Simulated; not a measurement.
# Se2Au3Rb, a composed functional: a self-consistent calculation at fixed positions

Program: an electronic-structure code (development build), plane waves with its own PAW datasets. The cell is a crystal's, with a point defect. It was generated, and needn't be a real material.

## Input

Lengths are in Å, energies in eV and positions fractional. Keys for the starting density, mixing and convergence are left out.

```yaml
crystal:
  lattice:
    - [6.005546, -0.056041, 0.082005]
    - [-3.051306, 5.215853, -0.078927]
    - [0.07009, -0.037429, 5.086573]
  atoms:
    - { symbol: Se, position: [0.510006, 0.018691, 0.014779] }
    - { symbol: Au, position: [0.002271, 0.506727, 0.989574] }
    - { symbol: Au, position: [0.489268, 0.486588, 0.999422] }
    - { symbol: Rb, position: [0.001902, 0.992894, 0.496163] }
    - { symbol: Se, position: [0.655971, 0.320152, 0.313075] }
    - { symbol: Au, position: [0.325242, 0.658113, 0.665682] }
kpoints:
  mp_grid: { grid: [4, 4, 4], shift: [0.5, 0.0, 0.0] }
magnetization:
  spin_polarized: false
scf:
  occupations: { method: methfessel_paxton, width: 0.0116 }
  lower_state_search: "off"
hamiltonian:
  pseudopotentials: { kind: paw }
  xc: { exchange: rpw86, correlation: lda }
basis:
  ecutwfc: 420
```

## Result

- Free energy: -54391.9585 eV per cell, -9065.3264 eV per atom (its zero depends on the PAW datasets)
- Energy extrapolated to zero smearing: -54391.9585 eV per cell
- Valence electrons: 98
- k-points at the start of the run: 32
- Spin: not polarised

Electrons near each atom are the smooth valence density's integral over a sphere (radii in Å: Se 1.40, Au 1.40, Rb 1.40). The spheres may overlap, only waves up to 11 Å⁻¹ are summed, and the values aren't ionic charges.

| Atom | Electrons |
|---|---|
| Se 1 | 15.30 |
| Au 2 | 18.08 |
| Au 3 | 17.96 |
| Rb 4 | 7.46 |
| Se 5 | 15.48 |
| Au 6 | 18.13 |

Long-wave Fourier components of the smooth valence density, as the integral over the cell of the density times exp(-iG·r), in electrons:

| h k l | d, Å | Re | Im |
|---|---|---|---|
| 1 -1 0 | 5.238 | -22.4 | 0.20 |
| 0 1 0 | 5.187 | -26.2 | -1.08 |
| 1 0 0 | 5.155 | -22.2 | -3.30 |
| 0 0 1 | 5.085 | 25.6 | 0.72 |
| 1 -1 1 | 3.706 | -31.4 | -2.86 |
| 0 1 -1 | 3.657 | 5.61 | 0.17 |
| 1 0 1 | 3.650 | 8.25 | 4.65 |
| 0 1 1 | 3.605 | -34.0 | -7.28 |
| 1 -1 -1 | 3.593 | 8.32 | -2.92 |
| 1 0 -1 | 3.591 | -30.9 | -0.83 |
| 1 -2 0 | 3.020 | 16.0 | -2.05 |
| 2 -1 0 | 3.002 | 14.0 | 0.00 |
| 1 1 0 | 2.973 | 15.5 | 7.38 |
| 1 -2 1 | 2.627 | -22.8 | 2.37 |

This state isn't known to be the ground state.
